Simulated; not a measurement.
# Cr4O8SrBa, PBE +U: a self-consistent calculation at fixed positions

Program: an electronic-structure code (development build), plane waves with its own PAW datasets. The cell is a known structure type with other elements put in, at an estimated volume. It was generated, and needn't be a real material.

## Input

Lengths are in Å, energies in eV and positions fractional. Keys for the starting density, mixing and convergence are left out.

```yaml
crystal:
  lattice:
    - [2.7771782, 4.81020856, 0.0]
    - [-2.7771782, 4.81020856, 0.0]
    - [0.0, 0.0, 8.2428032]
  atoms:
    - { symbol: Cr, position: [0.3333, 0.3334, 0.2293], spin: 3.0 }
    - { symbol: Cr, position: [0.3333, 0.3334, 0.7707], spin: 3.0 }
    - { symbol: Cr, position: [0.6667, 0.6666, 0.7707], spin: 3.0 }
    - { symbol: Cr, position: [0.6667, 0.6666, 0.2293], spin: 3.0 }
    - { symbol: O, position: [0.347, 0.653, 0.296], spin: 0.0 }
    - { symbol: O, position: [0.0, 0.347, 0.296], spin: 0.0 }
    - { symbol: O, position: [0.653, 0.0, 0.296], spin: 0.0 }
    - { symbol: O, position: [0.0, 0.653, 0.704], spin: 0.0 }
    - { symbol: O, position: [0.653, 0.347, 0.704], spin: 0.0 }
    - { symbol: O, position: [0.347, 0.0, 0.704], spin: 0.0 }
    - { symbol: O, position: [0.3333, 0.3334, 0.0], spin: 0.0 }
    - { symbol: O, position: [0.6667, 0.6666, 0.0], spin: 0.0 }
    - { symbol: Sr, position: [0.0, 0.0, 0.5], spin: 0.0 }
    - { symbol: Ba, position: [0.0, 0.0, 0.0], spin: 0.0 }
kpoints:
  mp_grid: { grid: [4, 4, 3], shift: [0.0, 0.0, 0.5] }
magnetization:
  spin_polarized: true
scf:
  occupations: { method: fermi_dirac, width: 0.0253 }
hamiltonian:
  pseudopotentials: { kind: paw }
  xc: pbe
  hubbard:
    projectors: all-electron-ortho-atomic
    sites: [{ species: Cr, l: d, u: 4.4, j: 0.74 }]
basis:
  ecutwfc: 420
```

## Result

- Free energy: -27542.8575 eV per cell, -1967.3470 eV per atom (its zero depends on the PAW datasets)
- Energy extrapolated to zero smearing: -27542.8575 eV per cell
- Valence electrons: 124
- k-points at the start of the run: 26 (the crystal's symmetry wasn't imposed)
- Spin: collinear
- Total spin moment of the cell: about 12.0 μB

Electrons near each atom are the smooth valence density's integral over a sphere (radii in Å: Cr 1.40, O 0.95, Sr 1.40, Ba 1.40). The spheres may overlap, only waves up to 11 Å⁻¹ are summed, and the values aren't ionic charges. The spin moments are the program's own, from other spheres that don't overlap.

| Atom | Electrons | Spin moment, μB |
|---|---|---|
| Cr 1 | 14.07 | 2.37 |
| Cr 2 | 14.06 | 2.33 |
| Cr 3 | 14.06 | 2.33 |
| Cr 4 | 14.07 | 2.37 |
| O 5 | 5.71 | -0.04 |
| O 6 | 5.71 | -0.04 |
| O 7 | 5.72 | -0.02 |
| O 8 | 5.71 | -0.02 |
| O 9 | 5.71 | -0.02 |
| O 10 | 5.72 | -0.01 |
| O 11 | 5.68 | -0.03 |
| O 12 | 5.68 | -0.03 |
| Sr 13 | 8.04 | 0.01 |
| Ba 14 | 7.29 | 0.01 |

Long-wave Fourier components of the smooth valence density, as its integral over the cell times exp(-iG·r), in electrons:

| h k l | d, Å | Re | Im |
|---|---|---|---|
| 0 0 1 | 8.243 | 8.09 | -0.03 |
| 0 1 0 | 4.810 | -17.0 | 0.00 |
| 1 0 0 | 4.810 | -16.9 | 0.01 |
| 1 1 0 | 4.810 | -16.9 | 0.01 |
| 0 1 1 | 4.154 | -8.68 | 0.01 |
| 0 1 -1 | 4.154 | -8.68 | -0.01 |
| 1 0 1 | 4.154 | -8.66 | 0.00 |
| 1 0 -1 | 4.154 | -8.68 | 0.01 |
| 1 1 1 | 4.154 | -8.66 | 0.00 |
| 1 1 -1 | 4.154 | -8.68 | 0.01 |
| 0 0 2 | 4.121 | -46.3 | -0.06 |
| 0 1 2 | 3.130 | 23.4 | 0.06 |
| 0 1 -2 | 3.130 | 23.4 | -0.06 |
| 1 0 2 | 3.130 | 23.3 | 0.01 |

A later search on this cell and these settings reached a state 5.3 meV per atom lower, so the state above isn't the ground state.
